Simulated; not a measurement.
# Cu2CaS2, HSE06: a self-consistent calculation at fixed positions

Program: an electronic-structure code (development build), plane waves with its own PAW datasets. The cell is strained, with displaced atoms. It was generated, and needn't be a real material.

## Input

Lengths are in Å, energies in eV and positions fractional. Keys for the starting density, mixing and convergence are left out.

```yaml
crystal:
  lattice:
    - [2.008052, 3.423897, 0.015175]
    - [-2.032331, 3.437914, 0.015925]
    - [-0.001242, 0.029727, 6.573252]
  atoms:
    - { symbol: Cu, position: [0.323733, 0.342949, 0.382581] }
    - { symbol: Cu, position: [0.67318, 0.661421, 0.619574] }
    - { symbol: Ca, position: [0.002853, 0.005964, 0.007874] }
    - { symbol: S, position: [0.330361, 0.322953, 0.744385] }
    - { symbol: S, position: [0.690683, 0.652155, 0.253868] }
kpoints:
  mp_grid: { grid: [2, 2, 1], shift: [0, 0, 0] }
magnetization:
  spin_polarized: false
scf:
  occupations: { method: gaussian, width: 0.0254 }
hamiltonian:
  pseudopotentials: { kind: paw }
  xc: hse06
basis:
  ecutwfc: 420
```

## Result

The hybrid ran on the mesh above. Its free energy and density were then corrected to a 5×5×3 mesh, by adding the change that a PBE run showed between the two meshes.

- Free energy: -16876.5679 eV per cell, -3375.3136 eV per atom (its zero depends on the PAW datasets)
- Valence electrons: 60
- k-points at the start of the run: 4
- Spin: not polarised

Electrons near each atom are the smooth valence density's integral over a sphere (radii in Å: Cu 1.40, Ca 1.40, S 1.32). The spheres may overlap, only waves up to 11 Å⁻¹ are summed, and the values aren't ionic charges.

| Atom | Electrons |
|---|---|
| Cu 1 | 18.53 |
| Cu 2 | 18.51 |
| Ca 3 | 8.42 |
| S 4 | 5.46 |
| S 5 | 5.48 |

Long-wave Fourier components of the smooth valence density, as its integral over the cell times exp(-iG·r), in electrons:

| h k l | d, Å | Re | Im |
|---|---|---|---|
| 0 0 1 | 6.573 | -18.1 | -0.23 |
| 0 1 0 | 3.492 | -13.9 | -0.28 |
| 1 0 0 | 3.471 | -10.7 | -0.05 |
| 1 1 0 | 3.431 | -13.0 | -0.34 |
| 0 0 2 | 3.287 | 2.32 | -0.71 |
| 0 1 1 | 3.090 | 5.39 | 0.02 |
| 0 1 -1 | 3.078 | 29.6 | -0.49 |
| 1 0 1 | 3.075 | 2.79 | -0.71 |
| 1 0 -1 | 3.064 | 28.4 | 1.00 |
| 1 1 1 | 3.053 | 29.4 | -0.98 |
| 1 1 -1 | 3.030 | 3.79 | -0.03 |
| 0 1 2 | 2.399 | 26.7 | -1.05 |
| 1 0 2 | 2.392 | 27.9 | -0.69 |
| 0 1 -2 | 2.388 | -16.8 | 0.40 |

This state isn't known to be the ground state.
